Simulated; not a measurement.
# Rh3LaB2, PBE: a self-consistent calculation at fixed positions

Program: an electronic-structure code (development build), plane waves with its own PAW datasets. The cell is strained, with displaced atoms. It was generated, and needn't be a real material.

## Input

Lengths are in Å, energies in eV and positions fractional. Keys for the starting density, mixing and convergence are left out.

```yaml
crystal:
  lattice:
    - [5.315015, -0.03085, -0.035241]
    - [-2.684225, 4.720291, 0.000517]
    - [-0.020188, -0.011313, 3.117446]
  atoms:
    - { symbol: Rh, position: [0.506708, 0.006833, 0.498526] }
    - { symbol: Rh, position: [0.500898, 0.493739, 0.500372] }
    - { symbol: Rh, position: [0.010924, 0.499054, 0.489179] }
    - { symbol: La, position: [0.001147, 0.994474, 0.013504] }
    - { symbol: B, position: [0.323201, 0.659713, 0.010867] }
    - { symbol: B, position: [0.677553, 0.336923, 0.001448] }
kpoints:
  mp_grid: { grid: [4, 4, 6], shift: [0.5, 0.0, 0.5] }
magnetization:
  spin_polarized: false
scf:
  occupations: { method: fermi_dirac }
  lower_state_search: "off"
hamiltonian:
  pseudopotentials: { kind: paw }
  xc: pbe
basis:
  ecutwfc: 420
```

## Result

- Free energy: -25774.2527 eV per cell, -4295.7088 eV per atom (its zero depends on the PAW datasets)
- Energy extrapolated to zero smearing: -25774.2022 eV per cell
- Valence electrons: 68
- k-points at the start of the run: 48
- Spin: not polarised

Electrons near each atom are the smooth valence density's integral over a sphere (radii in Å: Rh 1.40, La 1.40, B 1.15). The spheres may overlap, only waves up to 11 Å⁻¹ are summed, and the values aren't ionic charges.

| Atom | Electrons |
|---|---|
| Rh 1 | 16.69 |
| Rh 2 | 16.71 |
| Rh 3 | 16.83 |
| La 4 | 8.44 |
| B 5 | 3.08 |
| B 6 | 3.08 |

Long-wave Fourier components of the smooth valence density, as its integral over the cell times exp(-iG·r), in electrons:

| h k l | d, Å | Re | Im |
|---|---|---|---|
| 0 1 0 | 4.705 | -9.19 | -1.01 |
| 1 -1 0 | 4.650 | -9.15 | 0.13 |
| 1 0 0 | 4.605 | -8.80 | -0.34 |
| 0 0 1 | 3.117 | -25.9 | -1.33 |
| 1 -2 0 | 2.715 | -4.37 | -0.69 |
| 1 1 0 | 2.688 | -4.34 | 1.88 |
| 2 -1 0 | 2.657 | -4.30 | 1.29 |
| 0 1 -1 | 2.607 | 11.2 | 0.59 |
| 1 0 -1 | 2.599 | 11.6 | 0.98 |
| 1 -1 -1 | 2.599 | 11.1 | -0.92 |
| 0 1 1 | 2.590 | 11.2 | 1.24 |
| 1 -1 1 | 2.580 | 11.2 | 0.16 |
| 1 0 1 | 2.563 | 11.2 | -0.60 |
| 0 2 0 | 2.352 | 26.5 | 0.16 |

This state isn't known to be the ground state.
